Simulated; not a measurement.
# YbCdO6N3, PBE: a self-consistent calculation at fixed positions

Program: an electronic-structure code (development build), plane waves with its own PAW datasets. The cell is a known structure type with other elements put in, then strained and with its atoms displaced. It was generated, and needn't be a real material.

## Input

Lengths are in Å, energies in eV and positions fractional. Keys for the starting density, mixing and convergence are left out.

```yaml
crystal:
  lattice:
    - [3.69495, 2.221231, 2.971007]
    - [-3.538925, 2.101215, 2.862851]
    - [-0.025924, -4.292563, 2.895415]
  atoms:
    - { symbol: Yb, position: [0.633122, 0.641064, 0.636766] }
    - { symbol: Cd, position: [0.104771, 0.106547, 0.110732] }
    - { symbol: O, position: [0.936909, 0.1659, 0.68703] }
    - { symbol: O, position: [0.68457, 0.929534, 0.167919] }
    - { symbol: O, position: [0.177559, 0.688732, 0.919667] }
    - { symbol: "N", position: [0.118814, 0.168585, 0.5691] }
    - { symbol: "N", position: [0.570088, 0.126837, 0.170722] }
    - { symbol: "N", position: [0.17082, 0.565049, 0.121354] }
    - { symbol: O, position: [0.316181, 0.165106, 0.683722] }
    - { symbol: O, position: [0.688726, 0.326273, 0.172741] }
    - { symbol: O, position: [0.155874, 0.672134, 0.315959] }
kpoints:
  mp_grid: { grid: [4, 4, 4], shift: [0.5, 0.5, 0.5] }
magnetization:
  spin_polarized: false
scf:
  occupations: { method: fermi_dirac }
  lower_state_search: "off"
hamiltonian:
  pseudopotentials: { kind: paw }
  xc: pbe
basis:
  ecutwfc: 420
```

## Result

- Free energy: -26594.4730 eV per cell, -2417.6794 eV per atom (its zero depends on the PAW datasets)
- Energy extrapolated to zero smearing: -26594.3930 eV per cell
- Valence electrons: 95
- k-points at the start of the run: 32
- Spin: not polarised

Electrons near each atom are the smooth valence density's integral over a sphere (radii in Å: Yb 1.40, Cd 1.40, O 0.95, N 1.02). The spheres may overlap, only waves up to 11 Å⁻¹ are summed, and the values aren't ionic charges.

| Atom | Electrons |
|---|---|
| Yb 1 | 21.86 |
| Cd 2 | 18.79 |
| O 3 | 6.25 |
| O 4 | 6.23 |
| O 5 | 6.06 |
| N 6 | 6.84 |
| N 7 | 6.79 |
| N 8 | 6.69 |
| O 9 | 6.18 |
| O 10 | 6.17 |
| O 11 | 6.27 |

Long-wave Fourier components of the smooth valence density, as its integral over the cell times exp(-iG·r), in electrons:

| h k l | d, Å | Re | Im |
|---|---|---|---|
| 1 0 0 | 5.232 | 5.17 | -2.46 |
| 0 0 1 | 5.173 | 4.56 | -2.35 |
| 0 1 0 | 5.012 | 4.89 | -1.94 |
| 1 0 -1 | 3.750 | 20.0 | -2.21 |
| 0 1 -1 | 3.644 | 21.5 | 2.39 |
| 1 1 0 | 3.624 | 4.12 | -22.0 |
| 1 -1 0 | 3.614 | 21.3 | 4.29 |
| 1 0 1 | 3.611 | 4.97 | -21.9 |
| 0 1 1 | 3.556 | 2.89 | -20.6 |
| 1 1 -1 | 3.031 | -10.3 | 16.0 |
| 1 -1 -1 | 2.975 | -9.99 | -16.3 |
| 1 -1 1 | 2.951 | -11.4 | 15.9 |
| 1 1 1 | 2.909 | 22.8 | 5.42 |
| 2 0 0 | 2.616 | -7.36 | -40.6 |

This state isn't known to be the ground state.
